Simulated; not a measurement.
# KP2Zn2, PBE: a self-consistent calculation at fixed positions

Program: an electronic-structure code (development build), plane waves with its own PAW datasets. The cell is a known structure type with other elements put in, then strained and with its atoms displaced. It was generated, and needn't be a real material.

## Input

Lengths are in Å, energies in eV and positions fractional. Keys for the starting density, mixing and convergence are left out.

```yaml
crystal:
  lattice:
    - [0.017509, 3.84662, -0.002595]
    - [3.99457, 0.017509, -0.008872]
    - [2.020639, 1.936335, -6.56367]
  atoms:
    - { symbol: K, position: [0.986996, 0.005361, 0.992331] }
    - { symbol: P, position: [0.354369, 0.361073, 0.276954] }
    - { symbol: P, position: [0.645245, 0.634232, 0.727406] }
    - { symbol: Zn, position: [0.750151, 0.245658, 0.499018] }
    - { symbol: Zn, position: [0.236203, 0.741708, 0.513165] }
kpoints:
  mp_grid: { grid: [5, 5, 3], shift: [0.5, 0.5, 0.0] }
magnetization:
  spin_polarized: false
scf:
  occupations: { method: fermi_dirac }
  lower_state_search: "off"
hamiltonian:
  pseudopotentials: { kind: paw }
  xc: pbe
basis:
  ecutwfc: 420
```

## Result

- Free energy: -9688.5282 eV per cell, -1937.7056 eV per atom (its zero depends on the PAW datasets)
- Energy extrapolated to zero smearing: -9688.4790 eV per cell
- Valence electrons: 43
- k-points at the start of the run: 38
- Spin: not polarised

Electrons near each atom are the smooth valence density's integral over a sphere (radii in Å: K 1.40, P 1.39, Zn 1.40). The spheres may overlap, only waves up to 11 Å⁻¹ are summed, and the values aren't ionic charges.

| Atom | Electrons |
|---|---|
| K 1 | 7.89 |
| P 2 | 4.48 |
| P 3 | 4.53 |
| Zn 4 | 11.47 |
| Zn 5 | 11.48 |

Long-wave Fourier components of the smooth valence density, as its integral over the cell times exp(-iG·r), in electrons:

| h k l | d, Å | Re | Im |
|---|---|---|---|
| 0 0 1 | 6.558 | -15.4 | 1.22 |
| 0 1 1 | 3.826 | 1.91 | 0.08 |
| 0 1 0 | 3.816 | 2.23 | -0.26 |
| 1 0 1 | 3.692 | 2.28 | 0.81 |
| 1 0 0 | 3.690 | 3.52 | 0.52 |
| 0 0 2 | 3.279 | 18.8 | -0.71 |
| 0 1 2 | 2.955 | 9.19 | 0.22 |
| 0 1 -1 | 2.942 | 8.78 | -0.24 |
| 1 0 2 | 2.890 | 6.73 | 0.81 |
| 1 0 -1 | 2.886 | 6.25 | 0.09 |
| 1 1 1 | 2.783 | -8.45 | -0.26 |
| 1 -1 0 | 2.758 | -8.49 | 0.44 |
| 1 1 2 | 2.566 | 19.3 | 0.72 |
| 1 1 0 | 2.558 | 19.0 | 1.45 |

This state isn't known to be the ground state.
